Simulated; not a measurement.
# Ho3Ag3Ge3, PBE: a self-consistent calculation at fixed positions

Program: an electronic-structure code (development build), plane waves with its own PAW datasets. The cell is strained, with displaced atoms. It was generated, and needn't be a real material.

## Input

Lengths are in Å, energies in eV and positions fractional. Keys for the starting density, mixing and convergence are left out.

```yaml
crystal:
  lattice:
    - [7.183624, 0.024258, 0.001702]
    - [-3.570804, 6.232682, -0.049541]
    - [0.001005, -0.033215, 4.334755]
  atoms:
    - { symbol: Ho, position: [0.579979, 0.980895, 0.988494] }
    - { symbol: Ho, position: [0.427488, 0.42854, 0.001165] }
    - { symbol: Ho, position: [0.978346, 0.569043, 0.963847] }
    - { symbol: Ag, position: [0.308427, 0.653223, 0.493285] }
    - { symbol: Ag, position: [0.702335, 0.371341, 0.51052] }
    - { symbol: Ag, position: [0.985084, 0.005586, 0.985914] }
    - { symbol: Ge, position: [0.204291, 0.987487, 0.518051] }
    - { symbol: Ge, position: [0.738236, 0.756438, 0.49657] }
    - { symbol: Ge, position: [0.966365, 0.210031, 0.510813] }
kpoints:
  mp_grid: { grid: [3, 3, 4], shift: [0.0, 0.0, 0.5] }
magnetization:
  spin_polarized: false
scf:
  occupations: { method: fermi_dirac }
  lower_state_search: "off"
hamiltonian:
  pseudopotentials: { kind: paw }
  xc: pbe
basis:
  ecutwfc: 420
```

## Result

- Free energy: -69610.3212 eV per cell, -7734.4801 eV per atom (its zero depends on the PAW datasets)
- Energy extrapolated to zero smearing: -69609.2623 eV per cell
- Valence electrons: 162
- k-points at the start of the run: 18
- Spin: not polarised

Electrons near each atom are the smooth valence density's integral over a sphere (radii in Å: Ho 1.40, Ag 1.40, Ge 1.40). The spheres may overlap, only waves up to 11 Å⁻¹ are summed, and the values aren't ionic charges.

| Atom | Electrons |
|---|---|
| Ho 1 | 18.95 |
| Ho 2 | 18.95 |
| Ho 3 | 19.02 |
| Ag 4 | 18.15 |
| Ag 5 | 18.27 |
| Ag 6 | 18.26 |
| Ge 7 | 12.81 |
| Ge 8 | 12.94 |
| Ge 9 | 12.94 |

Long-wave Fourier components of the smooth valence density, as its integral over the cell times exp(-iG·r), in electrons:

| h k l | d, Å | Re | Im |
|---|---|---|---|
| 1 0 0 | 6.245 | 6.31 | 8.42 |
| 0 1 0 | 6.244 | -3.41 | 4.44 |
| 1 -1 0 | 6.209 | 2.55 | 4.06 |
| 0 0 1 | 4.334 | -0.61 | 8.40 |
| 1 1 0 | 3.612 | 19.3 | 0.07 |
| 2 -1 0 | 3.592 | 9.65 | -11.0 |
| 1 -2 0 | 3.591 | 17.9 | 17.2 |
| 0 1 -1 | 3.587 | 5.85 | -2.00 |
| 1 0 -1 | 3.573 | -0.12 | -3.77 |
| 1 -1 1 | 3.568 | 8.89 | -0.81 |
| 1 0 1 | 3.549 | -2.88 | 5.71 |
| 1 -1 -1 | 3.541 | 3.21 | 4.62 |
| 0 1 1 | 3.535 | 6.68 | -1.22 |
| 2 0 0 | 3.123 | 12.6 | 3.99 |

This state isn't known to be the ground state.
